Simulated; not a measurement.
# Cs4Sn2As4, a composed functional: a self-consistent calculation at fixed positions

Program: an electronic-structure code (development build), plane waves with its own PAW datasets. The cell is strained, with displaced atoms. It was generated, and needn't be a real material.

## Input

Lengths are in Å, energies in eV and positions fractional. Keys for the starting density, mixing and convergence are left out.

```yaml
crystal:
  lattice:
    - [-0.10974, -0.01623, 6.951232]
    - [7.246755, -3.984899, 3.368975]
    - [7.341119, 3.955758, -3.600307]
  atoms:
    - { symbol: Cs, position: [0.32904, 0.028699, 0.682715] }
    - { symbol: Cs, position: [0.683858, 0.968498, 0.302323] }
    - { symbol: Cs, position: [0.171702, 0.683334, 0.008611] }
    - { symbol: Cs, position: [0.842901, 0.287654, 0.992495] }
    - { symbol: Sn, position: [0.267069, 0.492602, 0.518598] }
    - { symbol: Sn, position: [0.762624, 0.506804, 0.497998] }
    - { symbol: As, position: [0.33361, 0.767357, 0.419125] }
    - { symbol: As, position: [0.672536, 0.239747, 0.583075] }
    - { symbol: As, position: [0.189551, 0.418184, 0.781485] }
    - { symbol: As, position: [0.846471, 0.564939, 0.248066] }
kpoints:
  mp_grid: { grid: [2, 2, 2], shift: [0, 0, 0] }
magnetization:
  spin_polarized: false
scf:
  occupations: { method: methfessel_paxton, width: 0.0827 }
hamiltonian:
  pseudopotentials: { kind: paw }
  xc:
    exchange: pbe
    correlation: pbe
    exx: [{ coeff: 0.244, omega: 0.823 }, { coeff: 0.083 }]
basis:
  ecutwfc: 420
```

## Result

The hybrid ran on the mesh above. Its free energy and density were then corrected to a 4×3×3 mesh, by adding the change that a PBE run showed between the two meshes.

- Free energy: -54188.1068 eV per cell, -5418.8107 eV per atom (its zero depends on the PAW datasets)
- Valence electrons: 124
- k-points at the start of the run: 8
- Spin: not polarised

Electrons near each atom are the smooth valence density's integral over a sphere (radii in Å: Cs 1.40, Sn 1.40, As 1.40). The spheres may overlap, only waves up to 11 Å⁻¹ are summed, and the values aren't ionic charges.

| Atom | Electrons |
|---|---|
| Cs 1 | 6.69 |
| Cs 2 | 6.70 |
| Cs 3 | 6.69 |
| Cs 4 | 6.70 |
| Sn 5 | 12.38 |
| Sn 6 | 12.36 |
| As 7 | 14.05 |
| As 8 | 14.07 |
| As 9 | 14.08 |
| As 10 | 14.12 |

Long-wave Fourier components of the smooth valence density, as its integral over the cell times exp(-iG·r), in electrons:

| h k l | d, Å | Re | Im |
|---|---|---|---|
| 0 1 1 | 7.291 | 39.8 | -2.48 |
| 0 1 0 | 6.974 | -37.8 | -1.72 |
| 0 0 1 | 6.951 | -37.1 | 0.89 |
| 1 0 -1 | 6.351 | -2.04 | 0.70 |
| 1 1 0 | 6.197 | 0.31 | 1.11 |
| 1 1 -1 | 5.237 | 4.35 | 1.60 |
| 1 0 0 | 5.212 | 0.15 | -1.21 |
| 1 0 -2 | 4.297 | -22.7 | -2.49 |
| 1 -1 -1 | 4.294 | 21.4 | 0.43 |
| 1 2 0 | 4.211 | 24.4 | -2.38 |
| 1 1 1 | 4.188 | -24.5 | 4.15 |
| 0 2 1 | 4.151 | -22.7 | -1.83 |
| 0 1 2 | 4.136 | -26.4 | -1.35 |
| 1 -1 -2 | 4.043 | 0.41 | 0.05 |

This state isn't known to be the ground state.
